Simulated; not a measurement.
# Ti2O4, PBE +U: a self-consistent calculation at fixed positions

Program: an electronic-structure code (development build), plane waves with its own PAW datasets. The cell is strained, with displaced atoms. It was generated, and needn't be a real material.

## Input

Lengths are in Å, energies in eV and positions fractional. Keys for the starting density, mixing and convergence are left out.

```yaml
crystal:
  lattice:
    - [-1.94789361, 1.92572662, 4.85029472]
    - [1.93249076, -1.94233974, 4.85077578]
    - [1.93271564, 1.92716176, -4.85689805]
  atoms:
    - { symbol: Ti, position: [0.00336306, 0.99683248, 0.00954032] }
    - { symbol: Ti, position: [0.7500519, 0.24631721, 0.49532975] }
    - { symbol: O, position: [0.19810884, 0.1802786, 0.01676129] }
    - { symbol: O, position: [0.93558542, 0.42148549, 0.49915724] }
    - { symbol: O, position: [0.57238845, 0.08064885, 0.50510018] }
    - { symbol: O, position: [0.82643683, 0.81966479, 0.00247962] }
kpoints:
  mp_grid: { grid: [5, 5, 7], shift: [0.0, 0.5, 0.0] }
magnetization:
  spin_polarized: false
scf:
  occupations: { method: gaussian, width: 0.0761 }
  lower_state_search: "off"
hamiltonian:
  pseudopotentials: { kind: paw }
  xc: pbe
  hubbard:
    projectors: all-electron-ortho-atomic
    sites: [{ species: Ti, l: d, u: 2.94, j: 0.71 }]
basis:
  ecutwfc: 420
```

## Result

- Free energy: -7270.1736 eV per cell, -1211.6956 eV per atom (its zero depends on the PAW datasets)
- Energy extrapolated to zero smearing: -7270.1736 eV per cell
- Valence electrons: 48
- k-points at the start of the run: 88
- Spin: not polarised

Electrons near each atom are the smooth valence density's integral over a sphere (radii in Å: Ti 1.40, O 0.95). The spheres may overlap, only waves up to 11 Å⁻¹ are summed, and the values aren't ionic charges.

| Atom | Electrons |
|---|---|
| Ti 1 | 12.47 |
| Ti 2 | 12.61 |
| O 3 | 5.83 |
| O 4 | 5.87 |
| O 5 | 5.86 |
| O 6 | 5.90 |

Eigenvalues of the Hubbard occupation matrices (for one spin):

- Ti 1 3d: 0.12 0.19 0.20 0.26 0.34
- Ti 2 3d: 0.12 0.20 0.20 0.26 0.34

Long-wave Fourier components of the smooth valence density, as its integral over the cell times exp(-iG·r), in electrons:

| h k l | d, Å | Re | Im |
|---|---|---|---|
| 1 1 -1 | 4.851 | -0.24 | 0.58 |
| 1 0 -1 | 3.595 | 12.1 | -11.8 |
| 0 1 0 | 3.587 | 12.4 | -12.7 |
| 0 1 -1 | 3.585 | 12.7 | 13.6 |
| 1 0 0 | 3.576 | 12.0 | 11.7 |
| 1 -1 0 | 2.740 | -0.02 | -0.62 |
| 0 0 1 | 2.718 | -0.03 | -0.99 |
| 2 1 -2 | 2.484 | -1.65 | -0.73 |
| 1 2 -2 | 2.481 | -1.72 | 2.22 |
| 1 2 -1 | 2.476 | -1.89 | -1.11 |
| 2 1 -1 | 2.473 | -1.20 | 2.56 |
| 2 2 -2 | 2.425 | 8.24 | 0.73 |
| 0 2 -1 | 2.385 | 2.96 | 0.41 |
| 2 0 -1 | 2.385 | 1.75 | 0.59 |

This state isn't known to be the ground state.
